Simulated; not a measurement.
# Ag7O8N, PBE: a self-consistent calculation at fixed positions

Program: an electronic-structure code (development build), plane waves with its own PAW datasets. The cell matches entry 1509963 of the Crystallography Open Database, at 1.028 times its volume per atom.

## Input

Lengths are in Å, energies in eV and positions fractional. Keys for the starting density, mixing and convergence are left out.

```yaml
crystal:
  lattice:
    - [0.0, 4.981303, 4.981303]
    - [4.981303, 0.0, 4.981303]
    - [4.981303, 4.981303, 0.0]
  atoms:
    - { symbol: Ag, position: [0.5, 0.5, 0.5] }
    - { symbol: O, position: [0.375, 0.375, 0.375] }
    - { symbol: O, position: [0.125, 0.625, 0.625] }
    - { symbol: O, position: [0.375, 0.375, 0.875] }
    - { symbol: O, position: [0.625, 0.125, 0.625] }
    - { symbol: O, position: [0.875, 0.375, 0.375] }
    - { symbol: O, position: [0.625, 0.625, 0.625] }
    - { symbol: O, position: [0.375, 0.875, 0.375] }
    - { symbol: O, position: [0.625, 0.625, 0.125] }
    - { symbol: "N", position: [0.0, 0.0, 0.0] }
    - { symbol: Ag, position: [0.75, 0.75, 0.25] }
    - { symbol: Ag, position: [0.25, 0.25, 0.75] }
    - { symbol: Ag, position: [0.25, 0.75, 0.75] }
    - { symbol: Ag, position: [0.75, 0.25, 0.25] }
    - { symbol: Ag, position: [0.75, 0.25, 0.75] }
    - { symbol: Ag, position: [0.25, 0.75, 0.25] }
kpoints:
  mp_grid: { grid: [3, 3, 3], shift: [0.0, 0.0, 0.0] }
magnetization:
  spin_polarized: false
scf:
  occupations: { method: fermi_dirac }
  lower_state_search: "off"
hamiltonian:
  pseudopotentials: { kind: paw }
  xc: pbe
basis:
  ecutwfc: 420
```

## Result

- Free energy: -58020.1518 eV per cell, -3626.2595 eV per atom (its zero depends on the PAW datasets)
- Energy extrapolated to zero smearing: -58019.8674 eV per cell
- Valence electrons: 186
- k-points at the start of the run: 4
- Spin: not polarised

Electrons near each atom are the smooth valence density's integral over a sphere (radii in Å: Ag 1.40, O 0.95, N 1.02). The spheres may overlap, only waves up to 11 Å⁻¹ are summed, and the values aren't ionic charges.

| Atom | Electrons |
|---|---|
| Ag 1 | 19.04 |
| O 2 | 5.50 |
| O 3 | 5.50 |
| O 4 | 5.50 |
| O 5 | 5.50 |
| O 6 | 5.50 |
| O 7 | 5.50 |
| O 8 | 5.50 |
| O 9 | 5.50 |
| N 10 | 4.37 |
| Ag 11 | 18.16 |
| Ag 12 | 18.16 |
| Ag 13 | 18.16 |
| Ag 14 | 18.16 |
| Ag 15 | 18.16 |
| Ag 16 | 18.16 |

Long-wave Fourier components of the smooth valence density, as its integral over the cell times exp(-iG·r), in electrons:

| h k l | d, Å | Re | Im |
|---|---|---|---|
| 0 0 1 | 5.752 | -27.8 | 0.00 |
| 0 1 0 | 5.752 | -27.8 | 0.00 |
| 1 0 0 | 5.752 | -27.8 | 0.00 |
| 1 1 1 | 5.752 | -27.8 | 0.00 |
| 0 1 1 | 4.981 | 52.1 | 0.00 |
| 1 0 1 | 4.981 | 52.1 | 0.00 |
| 1 1 0 | 4.981 | 52.1 | 0.00 |
| 0 1 -1 | 3.522 | -10.1 | 0.00 |
| 1 0 -1 | 3.522 | -10.1 | 0.00 |
| 1 1 2 | 3.522 | -10.1 | 0.00 |
| 1 2 1 | 3.522 | -10.1 | 0.00 |
| 1 -1 0 | 3.522 | -10.1 | 0.00 |
| 2 1 1 | 3.522 | -10.1 | 0.00 |
| 0 1 2 | 3.004 | 3.28 | 0.00 |

This state isn't known to be the ground state.
